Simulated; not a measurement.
# Cu2S2, r2SCAN +U: a self-consistent calculation at fixed positions

Program: an electronic-structure code (development build), plane waves with its own PAW datasets. The cell is a known structure type with other elements put in, at an estimated volume. It was generated, and needn't be a real material.

## Input

Lengths are in Å, energies in eV and positions fractional. Keys for the starting density, mixing and convergence are left out.

```yaml
crystal:
  lattice:
    - [2.7816857, 2.06912806, 0.0]
    - [2.7816857, -2.06912806, 0.0]
    - [0.90980939, 0.0, -6.01718148]
  atoms:
    - { symbol: Cu, position: [0.5, 0.0, 0.0] }
    - { symbol: Cu, position: [0.0, 0.5, 0.5] }
    - { symbol: S, position: [0.4523, 0.5477, 0.75] }
    - { symbol: S, position: [0.5477, 0.4523, 0.25] }
kpoints:
  mp_grid: { grid: [5, 5, 3], shift: [0.0, 0.0, 0.5] }
magnetization:
  spin_polarized: false
scf:
  occupations: { method: fermi_dirac }
hamiltonian:
  pseudopotentials: { kind: paw }
  xc: r2scan
  hubbard:
    projectors: all-electron-ortho-atomic
    sites: [{ species: Cu, l: d, u_eff: 2.77 }]
basis:
  ecutwfc: 500
```

## Result

- Free energy: -15074.1312 eV per cell, -3768.5328 eV per atom (its zero depends on the PAW datasets)
- Energy extrapolated to zero smearing: -15074.1125 eV per cell
- Valence electrons: 50
- k-points at the start of the run: 24
- Spin: not polarised

Electrons near each atom are the smooth valence density's integral over a sphere (radii in Å: Cu 1.40, S 1.32). The spheres may overlap, only waves up to 11 Å⁻¹ are summed, and the values aren't ionic charges.

| Atom | Electrons |
|---|---|
| Cu 1 | 18.69 |
| Cu 2 | 18.69 |
| S 3 | 5.38 |
| S 4 | 5.38 |

Eigenvalues of the Hubbard occupation matrices (for one spin):

- Cu 1 3d: 0.88 0.99 0.99 0.99 0.99
- Cu 2 3d: 0.88 0.99 0.99 0.99 0.99

Long-wave Fourier components of the smooth valence density, as its integral over the cell times exp(-iG·r), in electrons:

| h k l | d, Å | Re | Im |
|---|---|---|---|
| 0 1 0 | 3.307 | -5.76 | 0.00 |
| 1 0 0 | 3.307 | -5.76 | 0.00 |
| 0 1 1 | 3.015 | 27.7 | 0.00 |
| 1 0 1 | 3.015 | -27.7 | 0.00 |
| 0 0 2 | 3.009 | 23.8 | 0.00 |
| 0 1 -1 | 2.794 | 29.5 | 0.00 |
| 1 0 -1 | 2.794 | -29.5 | 0.00 |
| 1 1 0 | 2.750 | -23.6 | 0.00 |
| 0 1 2 | 2.332 | 2.76 | 0.00 |
| 1 0 2 | 2.332 | 2.76 | 0.00 |
| 1 1 2 | 2.200 | -26.9 | 0.00 |
| 0 1 -2 | 2.132 | 1.89 | 0.00 |
| 1 0 -2 | 2.132 | 1.89 | 0.00 |
| 1 -1 0 | 2.069 | -22.0 | 0.00 |

This state isn't known to be the ground state.
